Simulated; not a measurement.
# Cu2O6Li2, LDA: a self-consistent calculation at fixed positions

Program: an electronic-structure code (development build), plane waves with its own PAW datasets. The cell is a known structure type with other elements put in, at an estimated volume. It was generated, and needn't be a real material.

## Input

Lengths are in Å, energies in eV and positions fractional. Keys for the starting density, mixing and convergence are left out.

```yaml
crystal:
  lattice:
    - [5.08424366, 0.0, 0.0]
    - [-2.54212132, 4.4030871, 0.0]
    - [-2.54212132, 1.46769604, 4.56255425]
  atoms:
    - { symbol: Cu, position: [6.0e-05, 0.99994, 0.00018] }
    - { symbol: Cu, position: [0.50006, 0.49994, 0.50018] }
    - { symbol: O, position: [0.11231, 0.28041, 0.19026] }
    - { symbol: O, position: [0.71959, 0.64164, 0.19026] }
    - { symbol: O, position: [0.35836, 0.88769, 0.19026] }
    - { symbol: O, position: [0.21959, 0.38769, 0.69026] }
    - { symbol: O, position: [0.85836, 0.78041, 0.69026] }
    - { symbol: O, position: [0.61231, 0.14164, 0.69026] }
    - { symbol: Li, position: [0.2815, 0.7185, 0.8445] }
    - { symbol: Li, position: [0.7815, 0.2185, 0.3445] }
kpoints:
  mp_grid: { grid: [4, 4, 4], shift: [0.0, 0.0, 0.5] }
magnetization:
  spin_polarized: false
scf:
  occupations: { method: fermi_dirac }
  lower_state_search: "off"
hamiltonian:
  pseudopotentials: { kind: paw }
  xc: lda
basis:
  ecutwfc: 420
```

## Result

- Free energy: -16835.0980 eV per cell, -1683.5098 eV per atom (its zero depends on the PAW datasets)
- Energy extrapolated to zero smearing: -16834.9353 eV per cell
- Valence electrons: 80
- k-points at the start of the run: 10
- Spin: not polarised

Electrons near each atom are the smooth valence density's integral over a sphere (radii in Å: Cu 1.40, O 0.95, Li 1.40). The spheres may overlap, only waves up to 11 Å⁻¹ are summed, and the values aren't ionic charges.

| Atom | Electrons |
|---|---|
| Cu 1 | 19.44 |
| Cu 2 | 19.44 |
| O 3 | 5.44 |
| O 4 | 5.44 |
| O 5 | 5.44 |
| O 6 | 5.44 |
| O 7 | 5.44 |
| O 8 | 5.44 |
| Li 9 | 3.30 |
| Li 10 | 3.30 |

Long-wave Fourier components of the smooth valence density, as its integral over the cell times exp(-iG·r), in electrons:

| h k l | d, Å | Re | Im |
|---|---|---|---|
| 1 0 -1 | 3.703 | 30.9 | -3.69 |
| 0 1 1 | 3.703 | 30.9 | 3.69 |
| 1 -1 0 | 3.703 | 30.9 | 3.69 |
| 1 0 1 | 2.702 | 26.1 | -3.52 |
| 1 -1 -2 | 2.702 | 26.1 | 3.52 |
| 0 1 -1 | 2.702 | 26.1 | 3.52 |
| 1 1 0 | 2.542 | 19.0 | 0.00 |
| 2 -1 -1 | 2.542 | 19.0 | 0.00 |
| 1 -2 -1 | 2.542 | 19.0 | 0.00 |
| 0 0 2 | 2.281 | 8.50 | -11.2 |
| 1 1 -1 | 2.221 | 14.9 | -5.83 |
| 2 -1 0 | 2.221 | 14.9 | 5.83 |
| 2 -1 -2 | 2.221 | -14.9 | 5.83 |
| 1 1 1 | 2.221 | -14.9 | -5.83 |

This state isn't known to be the ground state.
